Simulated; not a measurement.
# F6Na2Ni2, PBE: a self-consistent calculation at fixed positions

Program: an electronic-structure code (development build), plane waves with its own PAW datasets. The cell is a slab in vacuum. It was generated, and needn't be a real material.

## Input

Lengths are in Å, energies in eV and positions fractional. Keys for the starting density, mixing and convergence are left out.

```yaml
crystal:
  lattice:
    - [7.296225, 0.0, 0.0]
    - [0.03578, 5.180615, 0.0]
    - [0.0, 0.0, 16.617634]
  atoms:
    - { symbol: F, position: [0.752693, 0.710989, 0.152978] }
    - { symbol: F, position: [0.238747, 0.134693, 0.012593] }
    - { symbol: F, position: [0.936354, 0.138707, 0.103097] }
    - { symbol: F, position: [0.436647, 0.683968, 0.063568] }
    - { symbol: F, position: [0.058392, 0.69985, 0.05853] }
    - { symbol: F, position: [0.552461, 0.156487, 0.103467] }
    - { symbol: Na, position: [0.751701, 0.475241, 0.033331] }
    - { symbol: Na, position: [0.247497, 0.363788, 0.123784] }
    - { symbol: Ni, position: [0.007404, 0.860833, 0.166294], spin: 2.0 }
    - { symbol: Ni, position: [0.498446, 0.836801, 0.166659], spin: 2.0 }
kpoints:
  mp_grid: { grid: [3, 4, 1], shift: [0.0, 0.5, 0.0] }
magnetization:
  spin_polarized: true
scf:
  occupations: { method: fermi_dirac }
hamiltonian:
  pseudopotentials: { kind: paw }
  xc: pbe
basis:
  ecutwfc: 420
```

## Result

- Free energy: -19497.9998 eV per cell, -1949.8000 eV per atom (its zero depends on the PAW datasets)
- Energy extrapolated to zero smearing: -19497.9108 eV per cell
- Valence electrons: 96
- k-points at the start of the run: 6
- Spin: collinear
- Total spin moment of the cell: about 4.0 μB

Electrons near each atom are the smooth valence density's integral over a sphere (radii in Å: F 0.96, Na 1.40, Ni 1.38). The spheres may overlap, only waves up to 11 Å⁻¹ are summed, and the values aren't ionic charges. The spin moments are the program's own, from other spheres that don't overlap.

| Atom | Electrons | Spin moment, μB |
|---|---|---|
| F 1 | 6.67 | 0.10 |
| F 2 | 6.47 | 0.47 |
| F 3 | 6.65 | 0.14 |
| F 4 | 6.61 | 0.14 |
| F 5 | 6.59 | 0.16 |
| F 6 | 6.62 | 0.14 |
| Na 7 | 8.15 | 0.00 |
| Na 8 | 8.31 | 0.00 |
| Ni 9 | 17.34 | 1.31 |
| Ni 10 | 17.25 | 1.34 |

Long-wave Fourier components of the smooth valence density, as the integral over the cell of the density times exp(-iG·r), in electrons:

| h k l | d, Å | Re | Im |
|---|---|---|---|
| 0 0 1 | 16.618 | 68.0 | -58.5 |
| 0 0 2 | 8.309 | 9.16 | -71.9 |
| 1 0 0 | 7.296 | 0.70 | -1.36 |
| 1 0 1 | 6.681 | 2.13 | -2.17 |
| 1 0 -1 | 6.681 | -0.60 | -2.33 |
| 0 0 3 | 5.539 | -30.8 | -38.4 |
| 1 0 2 | 5.482 | 1.86 | -3.76 |
| 1 0 -2 | 5.482 | -0.07 | -3.88 |
| 0 1 0 | 5.181 | 11.7 | 21.9 |
| 0 1 1 | 4.946 | 24.3 | -3.46 |
| 0 1 -1 | 4.946 | -17.3 | 21.9 |
| 1 0 3 | 4.412 | 0.03 | -3.97 |
| 1 0 -3 | 4.412 | 1.94 | -3.84 |
| 0 1 2 | 4.396 | 6.69 | -25.4 |

This state isn't known to be the ground state.
